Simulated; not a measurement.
# Fe4B4, PBE: a self-consistent calculation at fixed positions

Program: an electronic-structure code (development build), plane waves with its own PAW datasets. The cell is a known structure type with other elements put in, then strained and with its atoms displaced. It was generated, and needn't be a real material.

## Input

Lengths are in Å, energies in eV and positions fractional. Keys for the starting density, mixing and convergence are left out.

```yaml
crystal:
  lattice:
    - [5.359164, -0.009009, 0.019765]
    - [-0.004821, 2.872543, 0.02384]
    - [0.014734, 0.033213, 4.005856]
  atoms:
    - { symbol: Fe, position: [0.182936, 0.272554, 0.123993] }
    - { symbol: Fe, position: [0.314278, 0.740878, 0.611292] }
    - { symbol: Fe, position: [0.66401, 0.280361, 0.367616] }
    - { symbol: Fe, position: [0.822795, 0.736214, 0.878113] }
    - { symbol: B, position: [0.047404, 0.226892, 0.613992] }
    - { symbol: B, position: [0.462717, 0.742616, 0.089196] }
    - { symbol: B, position: [0.550607, 0.216771, 0.884893] }
    - { symbol: B, position: [0.967488, 0.731748, 0.382939] }
kpoints:
  mp_grid: { grid: [4, 6, 5], shift: [0.0, 0.5, 0.5] }
magnetization:
  spin_polarized: false
scf:
  occupations: { method: fermi_dirac }
  lower_state_search: "off"
hamiltonian:
  pseudopotentials: { kind: paw }
  xc: pbe
basis:
  ecutwfc: 420
```

## Result

- Free energy: -18547.6898 eV per cell, -2318.4612 eV per atom (its zero depends on the PAW datasets)
- Energy extrapolated to zero smearing: -18547.5042 eV per cell
- Valence electrons: 76
- k-points at the start of the run: 60
- Spin: not polarised

Electrons near each atom are the smooth valence density's integral over a sphere (radii in Å: Fe 1.40, B 1.15). The spheres may overlap, only waves up to 11 Å⁻¹ are summed, and the values aren't ionic charges.

| Atom | Electrons |
|---|---|
| Fe 1 | 16.77 |
| Fe 2 | 16.80 |
| Fe 3 | 16.65 |
| Fe 4 | 16.75 |
| B 5 | 3.56 |
| B 6 | 3.68 |
| B 7 | 3.64 |
| B 8 | 3.53 |

Long-wave Fourier components of the smooth valence density, as its integral over the cell times exp(-iG·r), in electrons:

| h k l | d, Å | Re | Im |
|---|---|---|---|
| 1 0 0 | 5.359 | -0.79 | -1.13 |
| 0 0 1 | 4.005 | 0.13 | -1.16 |
| 1 0 1 | 3.220 | 9.89 | 3.20 |
| 1 0 -1 | 3.197 | 10.8 | 0.14 |
| 0 1 0 | 2.872 | -5.09 | 0.31 |
| 2 0 0 | 2.679 | -22.1 | -1.62 |
| 1 -1 0 | 2.535 | 0.43 | -2.10 |
| 1 1 0 | 2.528 | -0.23 | 0.91 |
| 0 1 1 | 2.353 | -24.4 | 0.98 |
| 0 1 -1 | 2.316 | 24.5 | -2.44 |
| 2 0 1 | 2.235 | -19.9 | 0.30 |
| 2 0 -1 | 2.220 | 18.7 | 1.33 |
| 1 1 1 | 2.155 | -23.6 | 0.31 |
| 1 -1 -1 | 2.153 | 21.5 | 1.49 |

This state isn't known to be the ground state.
